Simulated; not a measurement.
# Cs, PBE: a self-consistent calculation at fixed positions

Program: an electronic-structure code (development build), plane waves with its own PAW datasets. The system is an isolated atom, molecule or cluster in a periodic box.

## Input

Lengths are in Å, energies in eV and positions fractional. Keys for the starting density, mixing and convergence are left out.

```yaml
crystal:
  lattice:
    - [8.574851, 0.0, 0.0]
    - [0.0, 8.574851, 0.0]
    - [0.0, 0.0, 8.574851]
  atoms:
    - { symbol: Cs, position: [0.5, 0.5, 0.5], spin: 1.0 }
kpoints:
  mp_grid: { grid: [1, 1, 1], shift: [0.0, 0.0, 0.0] }
magnetization:
  spin_polarized: true
scf:
  occupations: { method: fermi_dirac, width: 0.0635 }
hamiltonian:
  pseudopotentials: { kind: paw }
  xc: pbe
basis:
  ecutwfc: 420
```

## Result

- Free energy: -5670.4013 eV per cell, -5670.4013 eV per atom (its zero depends on the PAW datasets)
- Energy extrapolated to zero smearing: -5670.3631 eV per cell
- Valence electrons: 9
- k-points at the start of the run: 1
- Spin: collinear
- Total spin moment of the cell: about 0.4 μB

Electrons near each atom are the smooth valence density's integral over a sphere (radii in Å: Cs 1.40). The spheres may overlap, only waves up to 11 Å⁻¹ are summed, and the values aren't ionic charges. The spin moments are the program's own, from other spheres that don't overlap.

| Atom | Electrons | Spin moment, μB |
|---|---|---|
| Cs 1 | 6.65 | 0.28 |

Long-wave Fourier components of the smooth valence density, as its integral over the cell times exp(-iG·r), in electrons:

| h k l | d, Å | Re | Im |
|---|---|---|---|
| 0 0 1 | 8.575 | -7.40 | 0.00 |
| 0 1 0 | 8.575 | -7.40 | 0.00 |
| 1 0 0 | 8.575 | -7.40 | 0.00 |
| 0 1 1 | 6.063 | 6.41 | 0.00 |
| 0 1 -1 | 6.063 | 6.41 | 0.00 |
| 1 0 1 | 6.063 | 6.41 | 0.00 |
| 1 0 -1 | 6.063 | 6.41 | 0.00 |
| 1 1 0 | 6.063 | 6.41 | 0.00 |
| 1 -1 0 | 6.063 | 6.41 | 0.00 |
| 1 1 1 | 4.951 | -5.64 | 0.00 |
| 1 1 -1 | 4.951 | -5.64 | 0.00 |
| 1 -1 1 | 4.951 | -5.64 | 0.00 |
| 1 -1 -1 | 4.951 | -5.64 | 0.00 |
| 0 0 2 | 4.287 | 5.02 | 0.00 |

This state isn't known to be the ground state.
